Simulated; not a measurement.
# SLu, RPBE with spin-orbit coupling: a self-consistent calculation at fixed positions

Program: an electronic-structure code (development build), plane waves with its own PAW datasets. The cell is a known structure type with other elements put in, then strained and with its atoms displaced. It was generated, and needn't be a real material.

## Input

Lengths are in Å, energies in eV and positions fractional. Keys for the starting density, mixing and convergence are left out.

```yaml
crystal:
  lattice:
    - [-0.065032, 2.501461, 2.572651]
    - [2.610599, -0.117865, 2.625484]
    - [2.648154, 2.591849, -0.15542]
  atoms:
    - { symbol: S, position: [0.494537, 0.47953, 0.511039] }
    - { symbol: Lu, position: [0.018557, 0.995702, 0.987423] }
kpoints:
  mp_grid: { grid: [6, 6, 6], shift: [0.0, 0.0, 0.5] }
magnetization:
  noncollinear: true
  spin_orbit: true
scf:
  occupations: { method: fermi_dirac }
hamiltonian:
  pseudopotentials: { kind: paw_fr }
  xc: rpbe
basis:
  ecutwfc: 420
```

## Result

- Free energy: -15670.7030 eV per cell, -7835.3515 eV per atom (its zero depends on the PAW datasets)
- Energy extrapolated to zero smearing: -15670.6916 eV per cell
- Valence electrons: 31
- k-points at the start of the run: 108
- Spin: spinor wavefunctions, with every site's spin moment under 0.01 μB

Electrons near each atom are the smooth valence density's integral over a sphere (radii in Å: S 1.32, Lu 1.40). The spheres may overlap, only waves up to 11 Å⁻¹ are summed, and the values aren't ionic charges.

| Atom | Electrons |
|---|---|
| S 1 | 5.65 |
| Lu 2 | 23.10 |

Long-wave Fourier components of the smooth valence density, as the integral over the cell of the density times exp(-iG·r), in electrons:

| h k l | d, Å | Re | Im |
|---|---|---|---|
| 0 0 1 | 3.164 | 14.8 | 1.62 |
| 0 1 0 | 3.107 | 14.8 | 0.10 |
| 1 0 0 | 3.023 | 14.5 | -2.12 |
| 1 1 1 | 2.926 | 14.4 | -0.43 |
| 1 1 0 | 2.669 | 18.0 | -1.10 |
| 0 1 1 | 2.660 | 18.0 | 1.81 |
| 1 0 1 | 2.599 | 17.6 | -0.66 |
| 0 1 -1 | 1.940 | 12.8 | -0.48 |
| 1 0 -1 | 1.922 | 12.5 | -2.25 |
| 1 -1 0 | 1.871 | 12.1 | -1.72 |
| 1 2 1 | 1.848 | 12.0 | 0.31 |
| 1 1 2 | 1.847 | 12.0 | 0.79 |
| 2 1 1 | 1.793 | 11.4 | -1.34 |
| 1 1 -1 | 1.658 | 9.73 | -1.70 |

This state isn't known to be the ground state.
